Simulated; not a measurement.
# La4Pb2Zn10, r2SCAN: a self-consistent calculation at fixed positions

Program: an electronic-structure code (development build), plane waves with its own PAW datasets. The cell is strained, with displaced atoms. It was generated, and needn't be a real material.

## Input

Lengths are in Å, energies in eV and positions fractional. Keys for the starting density, mixing and convergence are left out.

```yaml
crystal:
  lattice:
    - [4.712981, 0.032178, -0.227734]
    - [2.297018, -8.243875, -0.210998]
    - [0.458574, -0.105823, -9.370726]
  atoms:
    - { symbol: La, position: [0.817634, 0.409325, 0.75258] }
    - { symbol: La, position: [0.197122, 0.573267, 0.252168] }
    - { symbol: La, position: [0.958475, 0.997759, 0.029811] }
    - { symbol: La, position: [0.983384, 0.004584, 0.51041] }
    - { symbol: Pb, position: [0.469733, 0.112596, 0.756621] }
    - { symbol: Pb, position: [0.578135, 0.895335, 0.285526] }
    - { symbol: Zn, position: [0.180995, 0.662194, 0.913681] }
    - { symbol: Zn, position: [0.818168, 0.32866, 0.420159] }
    - { symbol: Zn, position: [0.828763, 0.380599, 0.128155] }
    - { symbol: Zn, position: [0.228635, 0.628471, 0.620552] }
    - { symbol: Zn, position: [0.360096, 0.31006, 0.988601] }
    - { symbol: Zn, position: [0.670867, 0.688365, 0.487507] }
    - { symbol: Zn, position: [0.618128, 0.689483, 0.001073] }
    - { symbol: Zn, position: [0.316259, 0.291929, 0.522528] }
    - { symbol: Zn, position: [0.625065, 0.825952, 0.74622] }
    - { symbol: Zn, position: [0.363019, 0.206833, 0.224871] }
kpoints:
  mp_grid: { grid: [4, 2, 2], shift: [0.5, 0.5, 0.5] }
magnetization:
  spin_polarized: false
scf:
  occupations: { method: fermi_dirac }
  lower_state_search: "off"
hamiltonian:
  pseudopotentials: { kind: paw }
  xc: r2scan
basis:
  ecutwfc: 500
```

## Result

- Free energy: -82161.8918 eV per cell, -5135.1182 eV per atom (its zero depends on the PAW datasets)
- Energy extrapolated to zero smearing: -82161.7586 eV per cell
- Valence electrons: 192
- k-points at the start of the run: 8
- Spin: not polarised

Electrons near each atom are the smooth valence density's integral over a sphere (radii in Å: La 1.40, Pb 1.40, Zn 1.40). The spheres may overlap, only waves up to 11 Å⁻¹ are summed, and the values aren't ionic charges.

| Atom | Electrons |
|---|---|
| La 1 | 8.17 |
| La 2 | 8.18 |
| La 3 | 8.14 |
| La 4 | 8.23 |
| Pb 5 | 12.35 |
| Pb 6 | 12.34 |
| Zn 7 | 11.31 |
| Zn 8 | 11.33 |
| Zn 9 | 11.23 |
| Zn 10 | 11.21 |
| Zn 11 | 11.34 |
| Zn 12 | 11.35 |
| Zn 13 | 11.30 |
| Zn 14 | 11.34 |
| Zn 15 | 11.37 |
| Zn 16 | 11.33 |

Long-wave Fourier components of the smooth valence density, as its integral over the cell times exp(-iG·r), in electrons:

| h k l | d, Å | Re | Im |
|---|---|---|---|
| 0 0 1 | 9.336 | -1.44 | 0.76 |
| 0 1 0 | 8.258 | -12.7 | -2.70 |
| 0 1 1 | 6.261 | -17.1 | 3.50 |
| 0 1 -1 | 6.113 | 11.0 | 1.14 |
| 0 0 2 | 4.668 | 10.1 | -3.94 |
| 1 0 0 | 4.535 | -23.3 | 2.28 |
| 1 1 0 | 4.498 | -25.3 | 3.43 |
| 1 0 1 | 4.227 | 3.03 | -9.37 |
| 1 1 1 | 4.220 | -6.54 | 6.23 |
| 0 2 0 | 4.129 | -30.9 | 0.75 |
| 0 1 2 | 4.106 | -24.4 | 6.37 |
| 0 1 -2 | 4.022 | -10.8 | -3.21 |
| 1 0 -1 | 3.946 | -7.82 | 0.35 |
| 1 1 -1 | 3.903 | 12.0 | 3.55 |

This state isn't known to be the ground state.
